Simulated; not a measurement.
# Ba3Cd2Sb4, a composed functional: a self-consistent calculation at fixed positions

Program: an electronic-structure code (development build), plane waves with its own PAW datasets. The cell is strained, with displaced atoms. It was generated, and needn't be a real material.

## Input

Lengths are in Å, energies in eV and positions fractional. Keys for the starting density, mixing and convergence are left out.

```yaml
crystal:
  lattice:
    - [-0.001648, 4.900526, 0.071683]
    - [8.885513, -2.453283, -0.131561]
    - [2.970599, -0.105742, -6.969409]
  atoms:
    - { symbol: Ba, position: [0.130351, 0.294162, 0.410223] }
    - { symbol: Ba, position: [0.866516, 0.719791, 0.578287] }
    - { symbol: Ba, position: [0.028784, 0.000483, 0.999427] }
    - { symbol: Cd, position: [0.320407, 0.651652, 0.977802] }
    - { symbol: Cd, position: [0.665936, 0.344021, 0.033784] }
    - { symbol: Sb, position: [0.213955, 0.416312, 0.814156] }
    - { symbol: Sb, position: [0.773111, 0.575285, 0.193839] }
    - { symbol: Sb, position: [0.511709, 0.997491, 0.699955] }
    - { symbol: Sb, position: [0.490032, 0.011949, 0.309061] }
kpoints:
  mp_grid: { grid: [3, 1, 2], shift: [0, 0, 0] }
magnetization:
  spin_polarized: false
scf:
  occupations: { method: fermi_dirac }
hamiltonian:
  pseudopotentials: { kind: paw }
  xc:
    exchange: pbe
    correlation: pbe
    exx: { coeff: 0.41, omega: 0.302 }
basis:
  ecutwfc: 420
```

## Result

The hybrid ran on the mesh above. Its free energy and density were then corrected to a 4×3×3 mesh, by adding the change that a PBE run showed between the two meshes.

- Free energy: -60367.1403 eV per cell, -6707.4600 eV per atom (its zero depends on the PAW datasets)
- Valence electrons: 130
- k-points at the start of the run: 4
- Spin: not polarised

Electrons near each atom are the smooth valence density's integral over a sphere (radii in Å: Ba 1.40, Cd 1.40, Sb 1.40). The spheres may overlap, only waves up to 11 Å⁻¹ are summed, and the values aren't ionic charges.

| Atom | Electrons |
|---|---|
| Ba 1 | 7.36 |
| Ba 2 | 7.34 |
| Ba 3 | 7.40 |
| Cd 4 | 18.77 |
| Cd 5 | 18.80 |
| Sb 6 | 13.24 |
| Sb 7 | 13.26 |
| Sb 8 | 13.17 |
| Sb 9 | 13.19 |

Long-wave Fourier components of the smooth valence density, as its integral over the cell times exp(-iG·r), in electrons:

| h k l | d, Å | Re | Im |
|---|---|---|---|
| 0 1 0 | 8.135 | -13.6 | -1.63 |
| 0 0 1 | 6.935 | 31.3 | -1.75 |
| 0 1 1 | 6.796 | -29.3 | 1.22 |
| 1 0 0 | 4.705 | -20.5 | -1.41 |
| 1 -1 0 | 4.676 | -18.8 | -1.64 |
| 0 1 -1 | 4.465 | -24.5 | -2.27 |
| 0 2 1 | 4.355 | -12.1 | -0.07 |
| 1 -1 -1 | 4.165 | 18.3 | -0.36 |
| 0 2 0 | 4.068 | 18.5 | -0.17 |
| 1 0 1 | 4.063 | 13.3 | -1.31 |
| 0 1 2 | 3.786 | -8.58 | 2.60 |
| 1 0 -1 | 3.744 | -25.4 | -3.27 |
| 1 -2 -1 | 3.672 | 30.2 | 1.61 |
| 1 1 0 | 3.656 | -7.10 | 0.92 |

This state isn't known to be the ground state.
